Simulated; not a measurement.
# Re2Ag2O8, PBE: a self-consistent calculation at fixed positions

Program: an electronic-structure code (development build), plane waves with its own PAW datasets. The cell is strained, with displaced atoms. It was generated, and needn't be a real material.

## Input

Lengths are in Å, energies in eV and positions fractional. Keys for the starting density, mixing and convergence are left out.

```yaml
crystal:
  lattice:
    - [-0.003015, 5.392761, 0.014292]
    - [5.426255, -0.003015, -0.015844]
    - [2.72901, 2.679187, -6.0067]
  atoms:
    - { symbol: Re, position: [0.39306, 0.130939, 0.728821] }
    - { symbol: Re, position: [0.629855, 0.875198, 0.252602] }
    - { symbol: Ag, position: [0.108192, 0.371287, 0.249788] }
    - { symbol: Ag, position: [0.865497, 0.627041, 0.742599] }
    - { symbol: O, position: [0.421859, 0.284115, 0.914638] }
    - { symbol: O, position: [0.77775, 0.652723, 0.412434] }
    - { symbol: O, position: [0.150677, 0.804, 0.918047] }
    - { symbol: O, position: [0.314158, 0.941001, 0.410813] }
    - { symbol: O, position: [0.569493, 0.701272, 0.093261] }
    - { symbol: O, position: [0.234875, 0.335892, 0.58954] }
    - { symbol: O, position: [0.849858, 0.211532, 0.078884] }
    - { symbol: O, position: [0.679759, 0.056314, 0.588015] }
kpoints:
  mp_grid: { grid: [4, 4, 3], shift: [0.0, 0.5, 0.5] }
magnetization:
  spin_polarized: false
scf:
  occupations: { method: fermi_dirac }
  lower_state_search: "off"
hamiltonian:
  pseudopotentials: { kind: paw }
  xc: pbe
basis:
  ecutwfc: 420
```

## Result

- Free energy: -41450.8927 eV per cell, -3454.2411 eV per atom (its zero depends on the PAW datasets)
- Energy extrapolated to zero smearing: -41450.8927 eV per cell
- Valence electrons: 116
- k-points at the start of the run: 24
- Spin: not polarised

Electrons near each atom are the smooth valence density's integral over a sphere (radii in Å: Re 1.40, Ag 1.40, O 0.95). The spheres may overlap, only waves up to 11 Å⁻¹ are summed, and the values aren't ionic charges.

| Atom | Electrons |
|---|---|
| Re 1 | 15.57 |
| Re 2 | 14.90 |
| Ag 3 | 17.73 |
| Ag 4 | 17.73 |
| O 5 | 5.60 |
| O 6 | 5.74 |
| O 7 | 5.59 |
| O 8 | 5.68 |
| O 9 | 5.60 |
| O 10 | 5.85 |
| O 11 | 5.60 |
| O 12 | 5.88 |

Long-wave Fourier components of the smooth valence density, as the integral over the cell of the density times exp(-iG·r), in electrons:

| h k l | d, Å | Re | Im |
|---|---|---|---|
| 0 0 1 | 6.006 | -2.19 | -0.23 |
| 0 1 1 | 4.956 | -3.36 | 0.28 |
| 0 1 0 | 4.934 | -1.98 | -0.81 |
| 1 0 0 | 4.929 | 0.16 | 2.63 |
| 1 0 1 | 4.910 | 1.16 | -2.81 |
| 1 -1 0 | 3.827 | 0.45 | -1.09 |
| 1 1 1 | 3.823 | 0.18 | -0.87 |
| 1 -1 -1 | 3.239 | -44.2 | 0.36 |
| 0 1 2 | 3.231 | -1.55 | -0.34 |
| 1 1 2 | 3.225 | 44.2 | 4.07 |
| 1 1 0 | 3.224 | -45.4 | -1.34 |
| 1 0 -1 | 3.223 | 1.03 | 2.24 |
| 1 -1 1 | 3.216 | 43.8 | 3.08 |
| 0 1 -1 | 3.213 | -2.57 | -0.26 |

This state isn't known to be the ground state.
